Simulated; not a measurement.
# Fe4C4O12, PBE +U: a self-consistent calculation at fixed positions

Program: an electronic-structure code (development build), plane waves with its own PAW datasets. The cell matches entry 9014944 of the Crystallography Open Database, at 0.982 times its volume per atom.

## Input

Lengths are in Å, energies in eV and positions fractional. Keys for the starting density, mixing and convergence are left out.

```yaml
crystal:
  lattice:
    - [2.24346107, 1.2952633, 4.41999604]
    - [-2.24346107, 1.2952633, 4.41999604]
    - [0.0, -5.18105318, 8.83999208]
  atoms:
    - { symbol: Fe, position: [0.0, 0.0, 0.0] }
    - { symbol: Fe, position: [0.0, 0.0, 0.5] }
    - { symbol: Fe, position: [0.5, 0.5, 0.25] }
    - { symbol: Fe, position: [0.5, 0.5, 0.75] }
    - { symbol: C, position: [0.25, 0.25, 0.125] }
    - { symbol: C, position: [0.25, 0.25, 0.625] }
    - { symbol: C, position: [0.75, 0.75, 0.375] }
    - { symbol: C, position: [0.75, 0.75, 0.875] }
    - { symbol: O, position: [0.528, 0.972, 0.125] }
    - { symbol: O, position: [0.528, 0.972, 0.625] }
    - { symbol: O, position: [0.25, 0.528, 0.486] }
    - { symbol: O, position: [0.25, 0.528, 0.986] }
    - { symbol: O, position: [0.972, 0.25, 0.264] }
    - { symbol: O, position: [0.972, 0.25, 0.764] }
    - { symbol: O, position: [0.472, 0.028, 0.375] }
    - { symbol: O, position: [0.472, 0.028, 0.875] }
    - { symbol: O, position: [0.75, 0.472, 0.014] }
    - { symbol: O, position: [0.75, 0.472, 0.514] }
    - { symbol: O, position: [0.028, 0.75, 0.236] }
    - { symbol: O, position: [0.028, 0.75, 0.736] }
kpoints:
  mp_grid: { grid: [5, 5, 3], shift: [0.0, 0.0, 0.5] }
magnetization:
  spin_polarized: true
scf:
  occupations: { method: fermi_dirac }
hamiltonian:
  pseudopotentials: { kind: paw }
  xc: pbe
  hubbard:
    projectors: all-electron-ortho-atomic
    sites: [{ species: Fe, l: d, u: 4.61, j: 0.81 }]
basis:
  ecutwfc: 420
```

## Result

- Free energy: -25720.7163 eV per cell, -1286.0358 eV per atom (its zero depends on the PAW datasets)
- Energy extrapolated to zero smearing: -25720.7163 eV per cell
- Valence electrons: 152
- k-points at the start of the run: 38 (the crystal's symmetry wasn't imposed)
- Spin: collinear
- Total spin moment of the cell: about 0.0 μB

Electrons near each atom are the smooth valence density's integral over a sphere (radii in Å: Fe 1.40, C 1.06, O 0.95). The spheres may overlap, only waves up to 11 Å⁻¹ are summed, and the values aren't ionic charges. The spin moments are the program's own, from other spheres that don't overlap.

| Atom | Electrons | Spin moment, μB |
|---|---|---|
| Fe 1 | 16.39 | -0.01 |
| Fe 2 | 16.39 | -0.01 |
| Fe 3 | 16.39 | 0.01 |
| Fe 4 | 16.39 | 0.01 |
| C 5 | 6.48 | 0.00 |
| C 6 | 6.48 | 0.00 |
| C 7 | 6.48 | 0.00 |
| C 8 | 6.48 | 0.00 |
| O 9 | 6.13 | 0.00 |
| O 10 | 6.13 | 0.00 |
| O 11 | 6.13 | -0.01 |
| O 12 | 6.13 | -0.01 |
| O 13 | 6.13 | 0.01 |
| O 14 | 6.13 | 0.01 |
| O 15 | 6.13 | 0.00 |
| O 16 | 6.13 | 0.00 |
| O 17 | 6.13 | -0.01 |
| O 18 | 6.13 | -0.01 |
| O 19 | 6.13 | 0.01 |
| O 20 | 6.13 | 0.01 |

Long-wave Fourier components of the smooth valence density, as its integral over the cell times exp(-iG·r), in electrons:

| h k l | d, Å | Re | Im |
|---|---|---|---|
| 0 1 0 | 3.729 | -0.03 | 0.00 |
| 1 0 0 | 3.729 | 0.03 | 0.00 |
| 1 1 0 | 3.352 | 26.7 | 0.00 |
| 0 1 2 | 3.352 | 26.8 | 0.00 |
| 1 0 2 | 3.352 | 26.8 | 0.00 |
| 1 1 4 | 2.522 | 57.7 | 0.00 |
| 1 2 2 | 2.522 | 57.7 | 0.00 |
| 2 1 2 | 2.522 | 57.7 | 0.00 |
| 0 1 -2 | 2.244 | 24.7 | 0.00 |
| 1 0 -2 | 2.244 | 24.7 | 0.00 |
| 1 -1 0 | 2.244 | 24.8 | 0.00 |
| 2 2 4 | 2.210 | -9.90 | 0.00 |
| 1 2 0 | 2.001 | -28.3 | 0.00 |
| 2 1 0 | 2.001 | 28.3 | 0.00 |

This state isn't known to be the ground state.
